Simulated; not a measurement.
# O6B2Tl6, PBEsol: a self-consistent calculation at fixed positions

Program: an electronic-structure code (development build), plane waves with its own PAW datasets. The cell is a known structure type with other elements put in, at an estimated volume, with no exact symmetry. It was generated, and needn't be a real material.

## Input

Lengths are in Å, energies in eV and positions fractional. Keys for the starting density, mixing and convergence are left out.

```yaml
crystal:
  lattice:
    - [8.87658039, -0.06932623, -0.01671537]
    - [-4.49832872, 8.4100548, -0.02263775]
    - [-0.0068035, -0.01456695, 3.71198583]
  atoms:
    - { symbol: O, position: [0.568937, 0.16052, 0.24194] }
    - { symbol: O, position: [0.409461, 0.571109, 0.739389] }
    - { symbol: O, position: [0.847024, 0.417374, 0.243855] }
    - { symbol: O, position: [0.426171, 0.840989, 0.753747] }
    - { symbol: O, position: [0.581245, 0.423172, 0.261243] }
    - { symbol: O, position: [0.16953, 0.591132, 0.747723] }
    - { symbol: B, position: [0.67301, 0.339968, 0.247502] }
    - { symbol: B, position: [0.331825, 0.667412, 0.735744] }
    - { symbol: Tl, position: [0.293848, 0.354376, 0.269353] }
    - { symbol: Tl, position: [0.93974, 0.297757, 0.742893] }
    - { symbol: Tl, position: [0.650872, 0.947225, 0.2596] }
    - { symbol: Tl, position: [0.708274, 0.650331, 0.752973] }
    - { symbol: Tl, position: [0.057752, 0.69916, 0.231931] }
    - { symbol: Tl, position: [0.355985, 0.063468, 0.764052] }
kpoints:
  mp_grid: { grid: [3, 2, 5], shift: [0.0, 0.5, 0.0] }
magnetization:
  spin_polarized: false
scf:
  occupations: { method: fermi_dirac }
  lower_state_search: "off"
hamiltonian:
  pseudopotentials: { kind: paw }
  xc: pbesol
basis:
  ecutwfc: 420
```

## Result

- Free energy: -71446.9040 eV per cell, -5103.3503 eV per atom (its zero depends on the PAW datasets)
- Energy extrapolated to zero smearing: -71446.9039 eV per cell
- Valence electrons: 120
- k-points at the start of the run: 15
- Spin: not polarised

Electrons near each atom are the smooth valence density's integral over a sphere (radii in Å: O 0.95, B 1.15, Tl 1.40). The spheres may overlap, only waves up to 11 Å⁻¹ are summed, and the values aren't ionic charges.

| Atom | Electrons |
|---|---|
| O 1 | 5.68 |
| O 2 | 5.78 |
| O 3 | 5.81 |
| O 4 | 5.71 |
| O 5 | 5.78 |
| O 6 | 5.90 |
| B 7 | 4.93 |
| B 8 | 5.53 |
| Tl 9 | 11.21 |
| Tl 10 | 11.19 |
| Tl 11 | 11.18 |
| Tl 12 | 11.19 |
| Tl 13 | 11.20 |
| Tl 14 | 11.20 |

Long-wave Fourier components of the smooth valence density, as the integral over the cell of the density times exp(-iG·r), in electrons:

| h k l | d, Å | Re | Im |
|---|---|---|---|
| 0 1 0 | 8.374 | -16.1 | -0.47 |
| 1 -1 0 | 7.892 | -15.9 | 0.25 |
| 1 0 0 | 7.794 | -15.1 | -0.27 |
| 1 -2 0 | 4.758 | -12.2 | -0.03 |
| 1 1 0 | 4.694 | -13.9 | 1.55 |
| 2 -1 0 | 4.438 | -12.7 | 0.42 |
| 0 2 0 | 4.187 | -1.66 | -0.99 |
| 2 -2 0 | 3.946 | -1.23 | -0.41 |
| 2 0 0 | 3.897 | -2.21 | 1.61 |
| 0 0 1 | 3.712 | -0.37 | 0.13 |
| 0 1 -1 | 3.403 | 13.3 | 1.06 |
| 0 1 1 | 3.384 | -10.9 | 1.47 |
| 1 0 -1 | 3.360 | -10.8 | 0.54 |
| 1 -1 1 | 3.359 | -13.3 | -2.60 |

This state isn't known to be the ground state.
